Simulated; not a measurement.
# C4O16Ta2In2, PBE: a self-consistent calculation at fixed positions

Program: an electronic-structure code (development build), plane waves with its own PAW datasets. The cell is a stack of two films. It was generated, and needn't be a real material.

## Input

Lengths are in Å, energies in eV and positions fractional. Keys for the starting density, mixing and convergence are left out.

```yaml
crystal:
  lattice:
    - [5.383246, 0.000458, -0.003383]
    - [-0.066518, -5.529148, -0.004365]
    - [-0.007464, 0.009429, 11.869628]
  atoms:
    - { symbol: C, position: [0.611369, 0.018171, 0.134905] }
    - { symbol: C, position: [0.612211, 0.510072, 0.410686] }
    - { symbol: C, position: [0.103824, 0.517311, 0.138892] }
    - { symbol: C, position: [0.103873, 0.008067, 0.407634] }
    - { symbol: O, position: [0.719686, 0.129557, 0.200259] }
    - { symbol: O, position: [0.485566, 0.390063, 0.471878] }
    - { symbol: O, position: [0.991466, 0.627401, 0.073019] }
    - { symbol: O, position: [0.228124, 0.887467, 0.344716] }
    - { symbol: O, position: [0.484661, 0.898074, 0.07] }
    - { symbol: O, position: [0.730015, 0.6396, 0.346512] }
    - { symbol: O, position: [0.230286, 0.392952, 0.203369] }
    - { symbol: O, position: [0.98093, 0.13334, 0.478694] }
    - { symbol: O, position: [0.04118, 0.898324, 0.713707] }
    - { symbol: O, position: [0.559137, 0.20032, 0.713772] }
    - { symbol: O, position: [0.558004, 0.698096, 0.608691] }
    - { symbol: O, position: [0.047048, 0.390936, 0.610865] }
    - { symbol: O, position: [0.085989, 0.370992, 0.837598] }
    - { symbol: O, position: [0.517741, 0.742073, 0.836755] }
    - { symbol: O, position: [0.518007, 0.239717, 0.927124] }
    - { symbol: O, position: [0.090258, 0.863289, 0.930521] }
    - { symbol: Ta, position: [0.300709, 0.543853, 0.963673] }
    - { symbol: Ta, position: [0.303673, 0.046246, 0.806803] }
    - { symbol: In, position: [0.800096, 0.546798, 0.740998] }
    - { symbol: In, position: [0.809026, 0.049756, 0.584241] }
kpoints:
  mp_grid: { grid: [4, 3, 2], shift: [0.5, 0.5, 0.0] }
magnetization:
  spin_polarized: false
scf:
  occupations: { method: gaussian, width: 0.0268 }
  lower_state_search: "off"
hamiltonian:
  pseudopotentials: { kind: paw }
  xc: pbe
basis:
  ecutwfc: 420
```

## Result

- Free energy: -41127.5823 eV per cell, -1713.6493 eV per atom (its zero depends on the PAW datasets)
- Energy extrapolated to zero smearing: -41127.5789 eV per cell
- Valence electrons: 164
- k-points at the start of the run: 12
- Spin: not polarised

Electrons near each atom are the smooth valence density's integral over a sphere (radii in Å: C 1.06, O 0.95, Ta 1.40, In 1.40). The spheres may overlap, only waves up to 11 Å⁻¹ are summed, and the values aren't ionic charges.

| Atom | Electrons |
|---|---|
| C 1 | 5.81 |
| C 2 | 5.56 |
| C 3 | 5.75 |
| C 4 | 5.23 |
| O 5 | 6.02 |
| O 6 | 5.91 |
| O 7 | 6.04 |
| O 8 | 5.86 |
| O 9 | 5.92 |
| O 10 | 5.90 |
| O 11 | 5.84 |
| O 12 | 6.15 |
| O 13 | 5.69 |
| O 14 | 5.68 |
| O 15 | 5.43 |
| O 16 | 5.46 |
| O 17 | 5.63 |
| O 18 | 5.64 |
| O 19 | 5.61 |
| O 20 | 5.61 |
| Ta 21 | 11.11 |
| Ta 22 | 11.40 |
| In 23 | 11.41 |
| In 24 | 12.47 |

Long-wave Fourier components of the smooth valence density, as its integral over the cell times exp(-iG·r), in electrons:

| h k l | d, Å | Re | Im |
|---|---|---|---|
| 0 0 1 | 11.870 | 4.15 | 29.8 |
| 0 0 2 | 5.935 | -4.06 | 1.62 |
| 0 1 0 | 5.529 | -0.11 | -0.25 |
| 1 0 0 | 5.383 | -0.75 | -2.62 |
| 0 1 -1 | 5.015 | -9.86 | 7.80 |
| 0 1 1 | 5.009 | -5.69 | 11.8 |
| 1 0 -1 | 4.905 | -6.66 | -25.4 |
| 1 0 1 | 4.900 | -10.6 | -23.7 |
| 0 1 -2 | 4.049 | 2.22 | 3.60 |
| 0 1 2 | 4.042 | -6.43 | -1.31 |
| 1 0 -2 | 3.990 | -22.5 | 1.75 |
| 1 0 2 | 3.985 | 19.2 | -14.0 |
| 0 0 3 | 3.957 | -3.83 | -4.59 |
| 1 -1 0 | 3.881 | -0.60 | 0.18 |

This state isn't known to be the ground state.
